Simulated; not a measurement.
# S4Cs2Pd3, PBEsol: a self-consistent calculation at fixed positions

Program: an electronic-structure code (development build), plane waves with its own PAW datasets. The cell is strained, with displaced atoms. It was generated, and needn't be a real material.

## Input

Lengths are in Å, energies in eV and positions fractional. Keys for the starting density, mixing and convergence are left out.

```yaml
crystal:
  lattice:
    - [3.199757, -0.050369, 5.307262]
    - [3.328555, -7.050396, -0.008829]
    - [3.359063, 0.006377, -5.399893]
  atoms:
    - { symbol: S, position: [0.56096, 0.207758, 0.224536] }
    - { symbol: S, position: [0.226828, 0.210136, 0.567407] }
    - { symbol: S, position: [0.439475, 0.781522, 0.777136] }
    - { symbol: S, position: [0.767012, 0.781183, 0.438293] }
    - { symbol: Cs, position: [0.173532, 0.66731, 0.170266] }
    - { symbol: Cs, position: [0.835483, 0.327, 0.841542] }
    - { symbol: Pd, position: [0.497344, 0.003504, 0.489898] }
    - { symbol: Pd, position: [0.99496, 0.003329, 0.495959] }
    - { symbol: Pd, position: [0.50405, 0.004467, 0.00214] }
kpoints:
  mp_grid: { grid: [4, 3, 4], shift: [0.5, 0.5, 0.0] }
magnetization:
  spin_polarized: false
scf:
  occupations: { method: fermi_dirac, width: 0.0252 }
hamiltonian:
  pseudopotentials: { kind: paw }
  xc: pbesol
basis:
  ecutwfc: 420
```

## Result

- Free energy: -35438.0765 eV per cell, -3937.5641 eV per atom (its zero depends on the PAW datasets)
- Energy extrapolated to zero smearing: -35438.0765 eV per cell
- Valence electrons: 96
- k-points at the start of the run: 24
- Spin: not polarised

Electrons near each atom are the smooth valence density's integral over a sphere (radii in Å: S 1.32, Cs 1.40, Pd 1.40). The spheres may overlap, only waves up to 11 Å⁻¹ are summed, and the values aren't ionic charges.

| Atom | Electrons |
|---|---|
| S 1 | 5.48 |
| S 2 | 5.38 |
| S 3 | 5.30 |
| S 4 | 5.36 |
| Cs 5 | 6.68 |
| Cs 6 | 6.68 |
| Pd 7 | 17.54 |
| Pd 8 | 17.43 |
| Pd 9 | 17.41 |

Long-wave Fourier components of the smooth valence density, as the integral over the cell of the density times exp(-iG·r), in electrons:

| h k l | d, Å | Re | Im |
|---|---|---|---|
| 0 1 0 | 7.028 | 47.3 | -1.12 |
| 1 0 -1 | 5.352 | -13.0 | -0.71 |
| 0 1 1 | 5.265 | -16.2 | -1.69 |
| 0 0 1 | 5.243 | -16.2 | -1.65 |
| 1 1 0 | 5.168 | -16.2 | 0.63 |
| 1 0 0 | 5.108 | -16.8 | 0.49 |
| 1 1 -1 | 4.280 | -20.6 | -0.24 |
| 1 -1 -1 | 4.235 | -21.1 | -1.16 |
| 0 2 1 | 3.621 | -18.5 | -0.96 |
| 1 2 0 | 3.603 | -18.1 | 1.43 |
| 0 1 -1 | 3.599 | -18.3 | 1.18 |
| 1 -1 0 | 3.542 | -18.1 | 0.62 |
| 0 2 0 | 3.514 | 22.8 | -2.74 |
| 1 1 1 | 3.278 | 6.48 | 1.11 |

This state isn't known to be the ground state.
